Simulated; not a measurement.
# Au3Y3In3, a composed functional: a self-consistent calculation at fixed positions

Program: an electronic-structure code (development build), plane waves with its own PAW datasets. The cell matches entry 1510198 of the Crystallography Open Database, at 0.987 times its volume per atom.

## Input

Lengths are in Å, energies in eV and positions fractional. Keys for the starting density, mixing and convergence are left out.

```yaml
crystal:
  lattice:
    - [7.65624352, 0.0, 0.0]
    - [-3.82812176, 6.63050001, 0.0]
    - [0.0, 0.0, 3.88934383]
  atoms:
    - { symbol: Au, position: [0.3333, 0.6667, 0.0] }
    - { symbol: Au, position: [0.6667, 0.3333, 0.0] }
    - { symbol: "Y", position: [0.585, 0.0, 0.5] }
    - { symbol: "Y", position: [0.415, 0.415, 0.5] }
    - { symbol: "Y", position: [0.0, 0.585, 0.5] }
    - { symbol: Au, position: [0.0, 0.0, 0.5] }
    - { symbol: In, position: [0.245, 0.0, 0.0] }
    - { symbol: In, position: [0.755, 0.755, 0.0] }
    - { symbol: In, position: [0.0, 0.245, 0.0] }
kpoints:
  mp_grid: { grid: [3, 3, 5], shift: [0.0, 0.0, 0.0] }
magnetization:
  spin_polarized: false
scf:
  occupations: { method: fermi_dirac, width: 0.0214 }
  lower_state_search: "off"
hamiltonian:
  pseudopotentials: { kind: paw }
  xc: { exchange: { pbe: 0.72, b88: 0.28 }, correlation: pbesol }
basis:
  ecutwfc: 420
```

## Result

- Free energy: -67953.7031 eV per cell, -7550.4115 eV per atom (its zero depends on the PAW datasets)
- Energy extrapolated to zero smearing: -67953.7012 eV per cell
- Valence electrons: 129
- k-points at the start of the run: 12
- Spin: not polarised

Electrons near each atom are the smooth valence density's integral over a sphere (radii in Å: Au 1.40, Y 1.40, In 1.40). The spheres may overlap, only waves up to 11 Å⁻¹ are summed, and the values aren't ionic charges.

| Atom | Electrons |
|---|---|
| Au 1 | 17.98 |
| Au 2 | 17.98 |
| Y 3 | 8.87 |
| Y 4 | 8.87 |
| Y 5 | 8.87 |
| Au 6 | 18.14 |
| In 7 | 11.64 |
| In 8 | 11.65 |
| In 9 | 11.64 |

Long-wave Fourier components of the smooth valence density, as its integral over the cell times exp(-iG·r), in electrons:

| h k l | d, Å | Re | Im |
|---|---|---|---|
| 1 -1 0 | 6.630 | 5.49 | 0.00 |
| 0 1 0 | 6.630 | 5.51 | 0.00 |
| 1 0 0 | 6.630 | 5.51 | 0.00 |
| 0 0 1 | 3.889 | 21.4 | 0.00 |
| 2 -1 0 | 3.828 | 25.3 | 5.00 |
| 1 -2 0 | 3.828 | 25.3 | -5.00 |
| 1 1 0 | 3.828 | 25.3 | -5.00 |
| 1 -1 1 | 3.355 | -12.6 | 0.00 |
| 1 -1 -1 | 3.355 | -12.6 | 0.00 |
| 0 1 1 | 3.355 | -12.6 | 0.00 |
| 0 1 -1 | 3.355 | -12.6 | 0.00 |
| 1 0 1 | 3.355 | -12.6 | 0.00 |
| 1 0 -1 | 3.355 | -12.6 | 0.00 |
| 2 -2 0 | 3.315 | 3.16 | 0.00 |

This state isn't known to be the ground state.
